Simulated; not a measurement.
# In2Co3S2, r2SCAN +U: a self-consistent calculation at fixed positions

Program: an electronic-structure code (development build), plane waves with its own PAW datasets. The cell matches entry 7221270 of the Crystallography Open Database, at 1.046 times its volume per atom.

## Input

Lengths are in Å, energies in eV and positions fractional. Keys for the starting density, mixing and convergence are left out.

```yaml
crystal:
  lattice:
    - [5.57529062, 0.0, 0.0]
    - [2.96352817, 4.72243791, 0.0]
    - [2.96352817, 1.63899193, 4.42889045]
  atoms:
    - { symbol: In, position: [0.0, 0.0, 0.0] }
    - { symbol: Co, position: [0.5, 0.0, 0.0], spin: 3.0 }
    - { symbol: Co, position: [0.0, 0.5, 0.0], spin: 3.0 }
    - { symbol: Co, position: [0.0, 0.0, 0.5], spin: 3.0 }
    - { symbol: S, position: [0.279, 0.279, 0.279] }
    - { symbol: S, position: [0.721, 0.721, 0.721] }
    - { symbol: In, position: [0.5, 0.5, 0.5] }
kpoints:
  mp_grid: { grid: [4, 4, 4], shift: [0.0, 0.0, 0.0] }
magnetization:
  spin_polarized: true
scf:
  occupations: { method: fermi_dirac }
hamiltonian:
  pseudopotentials: { kind: paw }
  xc: r2scan
  hubbard:
    projectors: all-electron-ortho-atomic
    sites: [{ species: Co, l: d, u_eff: 3.47 }]
basis:
  ecutwfc: 500
```

## Result

- Free energy: -28427.0546 eV per cell, -4061.0078 eV per atom (its zero depends on the PAW datasets)
- Energy extrapolated to zero smearing: -28427.0232 eV per cell
- Valence electrons: 89
- k-points at the start of the run: 36 (the crystal's symmetry wasn't imposed)
- Spin: collinear
- Total spin moment of the cell: about 4.7 μB

Electrons near each atom are the smooth valence density's integral over a sphere (radii in Å: In 1.40, Co 1.39, S 1.32). The spheres may overlap, only waves up to 11 Å⁻¹ are summed, and the values aren't ionic charges. The spin moments are the program's own, from other spheres that don't overlap.

| Atom | Electrons | Spin moment, μB |
|---|---|---|
| In 1 | 11.44 | -0.05 |
| Co 2 | 16.93 | 1.66 |
| Co 3 | 16.93 | 1.66 |
| Co 4 | 16.93 | 1.66 |
| S 5 | 5.58 | -0.06 |
| S 6 | 5.58 | -0.06 |
| In 7 | 11.56 | -0.03 |

Long-wave Fourier components of the smooth valence density, as its integral over the cell times exp(-iG·r), in electrons:

| h k l | d, Å | Re | Im |
|---|---|---|---|
| 1 1 1 | 4.623 | -40.0 | 0.00 |
| 0 1 0 | 4.429 | 13.1 | 0.00 |
| 1 0 0 | 4.429 | 13.1 | 0.00 |
| 0 0 1 | 4.429 | 13.1 | 0.00 |
| 0 1 1 | 3.876 | -2.68 | 0.00 |
| 1 0 1 | 3.876 | -2.68 | 0.00 |
| 1 1 0 | 3.876 | -2.68 | 0.00 |
| 1 2 1 | 2.785 | 5.32 | 0.00 |
| 2 1 1 | 2.785 | 5.32 | 0.00 |
| 1 1 2 | 2.785 | 5.32 | 0.00 |
| 1 -1 0 | 2.698 | 6.03 | 0.00 |
| 0 1 -1 | 2.698 | 6.03 | 0.00 |
| 1 0 -1 | 2.698 | 6.03 | 0.00 |
| 1 2 2 | 2.385 | 8.32 | 0.00 |

This state isn't known to be the ground state.
